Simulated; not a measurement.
# NiSnTi, HSE06: a self-consistent calculation at fixed positions

Program: an electronic-structure code (development build), plane waves with its own PAW datasets. The cell matches entry 1523922 of the Crystallography Open Database, at 0.988 times its volume per atom.

## Input

Lengths are in Å, energies in eV and positions fractional. Keys for the starting density, mixing and convergence are left out.

```yaml
crystal:
  lattice:
    - [0.0, 2.9582662, 2.9582662]
    - [2.9582662, 0.0, 2.9582662]
    - [2.9582662, 2.9582662, 0.0]
  atoms:
    - { symbol: Ni, position: [0.5, 0.5, 0.5], spin: 2.0 }
    - { symbol: Sn, position: [0.25, 0.25, 0.25] }
    - { symbol: Ti, position: [0.0, 0.0, 0.0], spin: -1.0 }
kpoints:
  mp_grid: { grid: [3, 3, 3], shift: [0, 0, 0] }
magnetization:
  spin_polarized: true
scf:
  occupations: { method: fermi_dirac }
hamiltonian:
  pseudopotentials: { kind: paw }
  xc: hse06
basis:
  ecutwfc: 420
```

## Result

The hybrid ran on the mesh above. Its free energy and density were then corrected to a 5×5×5 mesh, by adding the change that a PBE run showed between the two meshes.

- Free energy: -14364.4047 eV per cell, -4788.1349 eV per atom (its zero depends on the PAW datasets)
- Valence electrons: 44
- k-points at the start of the run: 4
- Spin: collinear
- Total spin moment of the cell: about -0.2 μB

Electrons near each atom are the smooth valence density's integral over a sphere (radii in Å: Ni 1.38, Sn 1.40, Ti 1.40). The spheres may overlap, only waves up to 11 Å⁻¹ are summed, and the values aren't ionic charges. The spin moments are the program's own, from other spheres that don't overlap.

| Atom | Electrons | Spin moment, μB |
|---|---|---|
| Ni 1 | 17.87 | -0.18 |
| Sn 2 | 12.94 | -0.01 |
| Ti 3 | 10.86 | -0.06 |

Long-wave Fourier components of the smooth valence density, as its integral over the cell times exp(-iG·r), in electrons:

| h k l | d, Å | Re | Im |
|---|---|---|---|
| 0 1 0 | 3.416 | -6.59 | -9.06 |
| 1 0 0 | 3.416 | -6.59 | -9.06 |
| 0 0 1 | 3.416 | -6.59 | -9.06 |
| 1 1 1 | 3.416 | -6.59 | 9.06 |
| 0 1 1 | 2.958 | 12.6 | 0.00 |
| 1 0 1 | 2.958 | 12.6 | 0.00 |
| 1 1 0 | 2.958 | 12.6 | 0.00 |
| 1 -1 0 | 2.092 | 21.5 | 0.00 |
| 0 1 -1 | 2.092 | 21.5 | 0.00 |
| 1 0 -1 | 2.092 | 21.5 | 0.00 |
| 1 2 1 | 2.092 | 21.5 | 0.00 |
| 2 1 1 | 2.092 | 21.5 | 0.00 |
| 1 1 2 | 2.092 | 21.5 | 0.00 |
| 0 1 2 | 1.784 | -5.36 | 4.33 |

This state isn't known to be the ground state.
